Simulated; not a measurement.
# FS, r2SCAN: a self-consistent calculation at fixed positions

Program: an electronic-structure code (development build), plane waves with its own PAW datasets. The system is an isolated atom, molecule or cluster in a periodic box.

## Input

Lengths are in Å, energies in eV and positions fractional. Keys for the starting density, mixing and convergence are left out.

```yaml
crystal:
  lattice:
    - [11.149383, 0.0, 0.0]
    - [0.0, 12.462222, 0.0]
    - [0.0, 0.0, 12.232254]
  atoms:
    - { symbol: F, position: [0.97538, 0.841046, 0.463545] }
    - { symbol: S, position: [0.867576, 0.772963, 0.37318] }
kpoints:
  mp_grid: { grid: [1, 1, 1], shift: [0.0, 0.0, 0.0] }
magnetization:
  spin_polarized: false
scf:
  occupations: { method: gaussian, width: 0.0349 }
  lower_state_search: "off"
hamiltonian:
  pseudopotentials: { kind: paw }
  xc: r2scan
basis:
  ecutwfc: 500
```

## Result

- Free energy: -1711.5562 eV per cell, -855.7781 eV per atom (its zero depends on the PAW datasets)
- Energy extrapolated to zero smearing: -1711.5405 eV per cell
- Valence electrons: 13
- k-points at the start of the run: 1
- Spin: not polarised

Electrons near each atom are the smooth valence density's integral over a sphere (radii in Å: F 0.96, S 1.32). The spheres may overlap, only waves up to 11 Å⁻¹ are summed, and the values aren't ionic charges.

| Atom | Electrons |
|---|---|
| F 1 | 6.58 |
| S 2 | 4.91 |

Long-wave Fourier components of the smooth valence density, as its integral over the cell times exp(-iG·r), in electrons:

| h k l | d, Å | Re | Im |
|---|---|---|---|
| 0 1 0 | 12.462 | 4.61 | 11.4 |
| 0 0 1 | 12.232 | -10.7 | -5.55 |
| 1 0 0 | 11.149 | 10.6 | 5.12 |
| 0 1 1 | 8.730 | 0.87 | -10.7 |
| 0 1 -1 | 8.730 | -9.18 | -7.88 |
| 1 1 0 | 8.309 | -0.52 | 10.3 |
| 1 -1 0 | 8.309 | 8.85 | -8.04 |
| 1 0 1 | 8.240 | -6.08 | -7.79 |
| 1 0 -1 | 8.240 | -12.0 | 0.33 |
| 1 1 1 | 6.873 | 3.71 | -7.07 |
| 1 1 -1 | 6.873 | -4.61 | -10.2 |
| 1 -1 1 | 6.873 | -10.3 | 2.92 |
| 1 -1 -1 | 6.873 | -4.10 | 10.7 |
| 0 2 0 | 6.231 | -7.29 | 7.43 |

This state isn't known to be the ground state.
